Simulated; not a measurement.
# PtIn2, PBE: a self-consistent calculation at fixed positions

Program: an electronic-structure code (development build), plane waves with its own PAW datasets. The cell is strained, with displaced atoms. It was generated, and needn't be a real material.

## Input

Lengths are in Å, energies in eV and positions fractional. Keys for the starting density, mixing and convergence are left out.

```yaml
crystal:
  lattice:
    - [0.001162, 3.19267, 3.192928]
    - [3.19051, 0.000643, 3.193447]
    - [3.195166, 3.197845, -0.004013]
  atoms:
    - { symbol: Pt, position: [0.978235, 0.993038, 0.028544] }
    - { symbol: In, position: [0.240723, 0.23576, 0.26887] }
    - { symbol: In, position: [0.768541, 0.749036, 0.735728] }
kpoints:
  mp_grid: { grid: [5, 5, 5], shift: [0.0, 0.0, 0.0] }
magnetization:
  spin_polarized: false
scf:
  occupations: { method: fermi_dirac, width: 0.0445 }
  lower_state_search: "off"
hamiltonian:
  pseudopotentials: { kind: paw }
  xc: pbe
basis:
  ecutwfc: 420
```

## Result

- Free energy: -23719.9990 eV per cell, -7906.6663 eV per atom (its zero depends on the PAW datasets)
- Energy extrapolated to zero smearing: -23719.9940 eV per cell
- Valence electrons: 44
- k-points at the start of the run: 63
- Spin: not polarised

Electrons near each atom are the smooth valence density's integral over a sphere (radii in Å: Pt 1.40, In 1.40). The spheres may overlap, only waves up to 11 Å⁻¹ are summed, and the values aren't ionic charges.

| Atom | Electrons |
|---|---|
| Pt 1 | 17.13 |
| In 2 | 11.54 |
| In 3 | 11.56 |

Long-wave Fourier components of the smooth valence density, as its integral over the cell times exp(-iG·r), in electrons:

| h k l | d, Å | Re | Im |
|---|---|---|---|
| 0 0 1 | 3.694 | 10.8 | -2.28 |
| 1 1 1 | 3.687 | 12.4 | 0.01 |
| 0 1 0 | 3.686 | 13.5 | 0.59 |
| 1 0 0 | 3.686 | 14.2 | 1.72 |
| 1 1 0 | 3.195 | -4.43 | 1.78 |
| 1 0 1 | 3.195 | -4.37 | 0.20 |
| 0 1 1 | 3.192 | -4.45 | -2.09 |
| 0 1 -1 | 2.261 | 18.5 | 2.40 |
| 1 1 2 | 2.260 | 18.7 | -1.48 |
| 1 0 -1 | 2.260 | 18.3 | 2.24 |
| 2 1 1 | 2.258 | 18.7 | 0.78 |
| 1 2 1 | 2.257 | 18.8 | 0.92 |
| 1 -1 0 | 2.256 | 18.8 | -0.14 |
| 1 0 2 | 1.928 | 6.84 | -1.35 |

This state isn't known to be the ground state.
